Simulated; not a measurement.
# Si4Gd2, a composed functional: a self-consistent calculation at fixed positions

Program: an electronic-structure code (development build), plane waves with its own PAW datasets. The cell is a known structure type with other elements put in, at an estimated volume. It was generated, and needn't be a real material.

## Input

Lengths are in Å, energies in eV and positions fractional. Keys for the starting density, mixing and convergence are left out.

```yaml
crystal:
  lattice:
    - [0.0, 4.16033152, 0.0]
    - [4.16033152, 0.0, 0.0]
    - [2.08016576, 2.08016576, -6.92721159]
  atoms:
    - { symbol: Si, position: [0.4167, 0.4167, 0.1666] }
    - { symbol: Si, position: [0.1667, 0.6667, 0.6666] }
    - { symbol: Si, position: [0.3333, 0.8333, 0.3334] }
    - { symbol: Si, position: [0.5833, 0.5833, 0.8334] }
    - { symbol: Gd, position: [0.0, 0.0, 0.0], spin: 7.0 }
    - { symbol: Gd, position: [0.75, 0.25, 0.5], spin: -7.0 }
kpoints:
  mp_grid: { grid: [3, 3, 2], shift: [0, 0, 0] }
magnetization:
  spin_polarized: true
scf:
  occupations: { method: fermi_dirac }
hamiltonian:
  pseudopotentials: { kind: paw }
  xc:
    exchange: pbe
    correlation: pbe
    exx: { coeff: 0.269, omega: 0.192 }
basis:
  ecutwfc: 420
```

## Result

The hybrid ran on the mesh above. Its free energy and density were then corrected to a 5×5×3 mesh, by adding the change that a PBE run showed between the two meshes.

- Free energy: -21219.0317 eV per cell, -3536.5053 eV per atom (its zero depends on the PAW datasets)
- Valence electrons: 52
- k-points at the start of the run: 8
- Spin: collinear
- Total spin moment of the cell: about 0.0 μB

Electrons near each atom are the smooth valence density's integral over a sphere (radii in Å: Si 1.40, Gd 1.40). The spheres may overlap, only waves up to 11 Å⁻¹ are summed, and the values aren't ionic charges. The spin moments are the program's own, from other spheres that don't overlap.

| Atom | Electrons | Spin moment, μB |
|---|---|---|
| Si 1 | 3.59 | -0.01 |
| Si 2 | 3.59 | 0.01 |
| Si 3 | 3.59 | 0.01 |
| Si 4 | 3.59 | -0.01 |
| Gd 5 | 15.67 | 7.10 |
| Gd 6 | 15.67 | -7.10 |

Long-wave Fourier components of the smooth valence density, as its integral over the cell times exp(-iG·r), in electrons:

| h k l | d, Å | Re | Im |
|---|---|---|---|
| 0 1 0 | 3.985 | 9.33 | -9.33 |
| 0 1 1 | 3.985 | 9.32 | 9.32 |
| 1 0 0 | 3.985 | 9.33 | 9.33 |
| 1 0 1 | 3.985 | 9.32 | -9.32 |
| 0 0 2 | 3.464 | 20.1 | 0.00 |
| 0 1 2 | 3.091 | 10.6 | -10.6 |
| 0 1 -1 | 3.091 | 10.6 | 10.6 |
| 1 0 2 | 3.091 | 10.6 | 10.6 |
| 1 0 -1 | 3.091 | 10.6 | -10.6 |
| 1 1 0 | 2.708 | 20.2 | 0.00 |
| 1 1 2 | 2.708 | 20.3 | 0.00 |
| 1 -1 1 | 2.708 | 20.2 | 0.00 |
| 1 -1 -1 | 2.708 | 20.2 | 0.00 |
| 0 1 3 | 2.306 | 8.42 | 8.42 |

This state isn't known to be the ground state.
